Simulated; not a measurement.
# N8Mg2Sr2, r2SCAN: a self-consistent calculation at fixed positions

Program: an electronic-structure code (development build), plane waves with its own PAW datasets. The cell is a known structure type with other elements put in, at an estimated volume. It was generated, and needn't be a real material.

## Input

Lengths are in Å, energies in eV and positions fractional. Keys for the starting density, mixing and convergence are left out.

```yaml
crystal:
  lattice:
    - [0.0, 5.297809, 0.0]
    - [5.297809, 0.0, 0.0]
    - [2.648904, 2.648904, -5.667819]
  atoms:
    - { symbol: "N", position: [0.227, 0.322, 0.836] }
    - { symbol: "N", position: [0.072, 0.187, 0.336] }
    - { symbol: "N", position: [0.937, 0.842, 0.836] }
    - { symbol: "N", position: [0.592, 0.477, 0.336] }
    - { symbol: "N", position: [0.523, 0.928, 0.664] }
    - { symbol: "N", position: [0.678, 0.063, 0.164] }
    - { symbol: "N", position: [0.813, 0.408, 0.664] }
    - { symbol: "N", position: [0.158, 0.773, 0.164] }
    - { symbol: Mg, position: [0.0, 0.0, 0.0] }
    - { symbol: Mg, position: [0.75, 0.25, 0.5] }
    - { symbol: Sr, position: [0.5, 0.5, 0.0] }
    - { symbol: Sr, position: [0.25, 0.75, 0.5] }
kpoints:
  mp_grid: { grid: [4, 4, 3], shift: [0.0, 0.0, 0.5] }
magnetization:
  spin_polarized: false
scf:
  occupations: { method: fermi_dirac }
  lower_state_search: "off"
hamiltonian:
  pseudopotentials: { kind: paw }
  xc: r2scan
basis:
  ecutwfc: 500
```

## Result

- Free energy: -14013.3009 eV per cell, -1167.7751 eV per atom (its zero depends on the PAW datasets)
- Energy extrapolated to zero smearing: -14013.0742 eV per cell
- Valence electrons: 80
- k-points at the start of the run: 26
- Spin: not polarised

Electrons near each atom are the smooth valence density's integral over a sphere (radii in Å: N 1.02, Mg 1.40, Sr 1.40). The spheres may overlap, only waves up to 11 Å⁻¹ are summed, and the values aren't ionic charges.

| Atom | Electrons |
|---|---|
| N 1 | 4.48 |
| N 2 | 4.48 |
| N 3 | 4.48 |
| N 4 | 4.48 |
| N 5 | 4.48 |
| N 6 | 4.48 |
| N 7 | 4.48 |
| N 8 | 4.48 |
| Mg 9 | 11.74 |
| Mg 10 | 11.74 |
| Sr 11 | 8.30 |
| Sr 12 | 8.30 |

Long-wave Fourier components of the smooth valence density, as its integral over the cell times exp(-iG·r), in electrons:

| h k l | d, Å | Re | Im |
|---|---|---|---|
| 0 1 0 | 4.800 | 4.09 | -4.09 |
| 0 1 1 | 4.800 | 4.09 | 4.09 |
| 1 0 0 | 4.800 | 4.09 | 4.09 |
| 1 0 1 | 4.800 | 4.10 | -4.10 |
| 1 1 0 | 3.125 | 25.1 | 0.00 |
| 1 1 2 | 3.125 | 25.1 | 0.00 |
| 1 -1 1 | 3.125 | 25.1 | 0.00 |
| 1 -1 -1 | 3.125 | 25.1 | 0.00 |
| 0 1 2 | 3.076 | 6.33 | -6.33 |
| 0 1 -1 | 3.076 | 6.33 | 6.33 |
| 1 0 2 | 3.076 | 6.32 | 6.32 |
| 1 0 -1 | 3.076 | 6.33 | -6.33 |
| 0 0 2 | 2.834 | 10.8 | 0.00 |
| 0 2 1 | 2.649 | 7.06 | 0.00 |

This state isn't known to be the ground state.
